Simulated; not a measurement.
# Cr4V2C4, PBE: a self-consistent calculation at fixed positions

Program: an electronic-structure code (development build), plane waves with its own PAW datasets. The cell is a slab in vacuum. It was generated, and needn't be a real material.

## Input

Lengths are in Å, energies in eV and positions fractional. Keys for the starting density, mixing and convergence are left out.

```yaml
crystal:
  lattice:
    - [2.845556, 0.0, 0.0]
    - [1.422764, 4.69705, 0.0]
    - [0.0, 0.0, 16.641205]
  atoms:
    - { symbol: Cr, position: [0.146055, 0.706329, 0.108997] }
    - { symbol: Cr, position: [0.830202, 0.283743, 0.316562] }
    - { symbol: Cr, position: [0.854705, 0.277431, 0.166907] }
    - { symbol: Cr, position: [0.127021, 0.709471, 0.373019] }
    - { symbol: V, position: [0.396568, 0.197165, 0.037059] }
    - { symbol: V, position: [0.558636, 0.808766, 0.240355] }
    - { symbol: C, position: [0.766035, 0.480353, 0.034762] }
    - { symbol: C, position: [0.245665, 0.500431, 0.244161] }
    - { symbol: C, position: [0.510186, 0.992087, 0.142661] }
    - { symbol: C, position: [0.480646, 0.995266, 0.343054] }
kpoints:
  mp_grid: { grid: [7, 4, 1], shift: [0.5, 0.5, 0.0] }
magnetization:
  spin_polarized: false
scf:
  occupations: { method: fermi_dirac }
  lower_state_search: "off"
hamiltonian:
  pseudopotentials: { kind: paw }
  xc: pbe
basis:
  ecutwfc: 420
```

## Result

- Free energy: -20336.3136 eV per cell, -2033.6314 eV per atom (its zero depends on the PAW datasets)
- Energy extrapolated to zero smearing: -20336.1444 eV per cell
- Valence electrons: 98
- k-points at the start of the run: 14
- Spin: not polarised

Electrons near each atom are the smooth valence density's integral over a sphere (radii in Å: Cr 1.40, V 1.40, C 1.06). The spheres may overlap, only waves up to 11 Å⁻¹ are summed, and the values aren't ionic charges.

| Atom | Electrons |
|---|---|
| Cr 1 | 14.01 |
| Cr 2 | 14.05 |
| Cr 3 | 14.23 |
| Cr 4 | 13.63 |
| V 5 | 12.84 |
| V 6 | 13.48 |
| C 7 | 3.79 |
| C 8 | 3.95 |
| C 9 | 4.26 |
| C 10 | 4.01 |

Long-wave Fourier components of the smooth valence density, as its integral over the cell times exp(-iG·r), in electrons:

| h k l | d, Å | Re | Im |
|---|---|---|---|
| 0 0 1 | 16.641 | 19.8 | -70.0 |
| 0 0 2 | 8.321 | -17.0 | -10.3 |
| 0 0 3 | 5.547 | 11.9 | -12.3 |
| 0 1 0 | 4.697 | -3.33 | -0.66 |
| 0 1 1 | 4.520 | 2.47 | -7.39 |
| 0 1 -1 | 4.520 | -2.34 | -11.6 |
| 0 0 4 | 4.160 | -12.2 | -15.0 |
| 0 1 2 | 4.090 | -5.30 | -4.21 |
| 0 1 -2 | 4.090 | 4.58 | -3.03 |
| 0 1 3 | 3.585 | 3.31 | -3.09 |
| 0 1 -3 | 3.585 | -5.24 | -7.27 |
| 0 0 5 | 3.328 | 0.06 | 7.34 |
| 0 1 4 | 3.114 | -3.14 | -8.61 |
| 0 1 -4 | 3.114 | 8.25 | -10.6 |

This state isn't known to be the ground state.
